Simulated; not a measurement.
# Ag2Al2S4, PBE: a self-consistent calculation at fixed positions

Program: an electronic-structure code (development build), plane waves with its own PAW datasets. The cell is strained, with displaced atoms. It was generated, and needn't be a real material.

## Input

Lengths are in Å, energies in eV and positions fractional. Keys for the starting density, mixing and convergence are left out.

```yaml
crystal:
  lattice:
    - [5.032146, 2.871421, -0.050047]
    - [-1.746576, 2.991269, -0.055892]
    - [0.005712, -0.12283, 6.734526]
  atoms:
    - { symbol: Ag, position: [0.169498, 0.508401, 0.555941] }
    - { symbol: Ag, position: [0.637646, 0.988896, 0.540831] }
    - { symbol: Al, position: [0.001942, 0.013046, 0.005988] }
    - { symbol: Al, position: [0.513248, 0.490845, 0.000771] }
    - { symbol: S, position: [0.183748, 0.515012, 0.182681] }
    - { symbol: S, position: [0.680257, 0.016542, 0.204744] }
    - { symbol: S, position: [0.33344, 0.995787, 0.813884] }
    - { symbol: S, position: [0.832906, 0.476158, 0.814273] }
kpoints:
  mp_grid: { grid: [3, 5, 3], shift: [0.5, 0.0, 0.5] }
magnetization:
  spin_polarized: false
scf:
  occupations: { method: fermi_dirac, width: 0.113 }
  lower_state_search: "off"
hamiltonian:
  pseudopotentials: { kind: paw }
  xc: pbe
basis:
  ecutwfc: 420
```

## Result

- Free energy: -19869.1748 eV per cell, -2483.6469 eV per atom (its zero depends on the PAW datasets)
- Energy extrapolated to zero smearing: -19869.1748 eV per cell
- Valence electrons: 68
- k-points at the start of the run: 23
- Spin: not polarised

Electrons near each atom are the smooth valence density's integral over a sphere (radii in Å: Ag 1.40, Al 1.40, S 1.32). The spheres may overlap, only waves up to 11 Å⁻¹ are summed, and the values aren't ionic charges.

| Atom | Electrons |
|---|---|
| Ag 1 | 18.01 |
| Ag 2 | 18.10 |
| Al 3 | 2.67 |
| Al 4 | 2.66 |
| S 5 | 5.58 |
| S 6 | 5.62 |
| S 7 | 5.63 |
| S 8 | 5.61 |

Long-wave Fourier components of the smooth valence density, as the integral over the cell of the density times exp(-iG·r), in electrons:

| h k l | d, Å | Re | Im |
|---|---|---|---|
| 0 0 1 | 6.731 | -21.2 | 10.0 |
| 1 0 0 | 5.793 | -2.87 | -1.82 |
| 1 0 -1 | 4.429 | 1.07 | 0.79 |
| 1 0 1 | 4.354 | 4.68 | 1.06 |
| 0 1 0 | 3.462 | -0.01 | 1.12 |
| 0 0 2 | 3.366 | 14.6 | -15.1 |
| 0 1 -1 | 3.120 | -0.54 | -0.41 |
| 0 1 1 | 3.039 | -0.88 | -2.97 |
| 1 -1 0 | 2.986 | -18.9 | 21.0 |
| 1 1 0 | 2.958 | -17.1 | 20.3 |
| 1 0 -2 | 2.932 | 0.71 | -0.28 |
| 2 0 0 | 2.896 | -13.4 | -22.1 |
| 1 0 2 | 2.889 | -5.05 | -0.58 |
| 1 -1 1 | 2.749 | 12.7 | -22.9 |

This state isn't known to be the ground state.
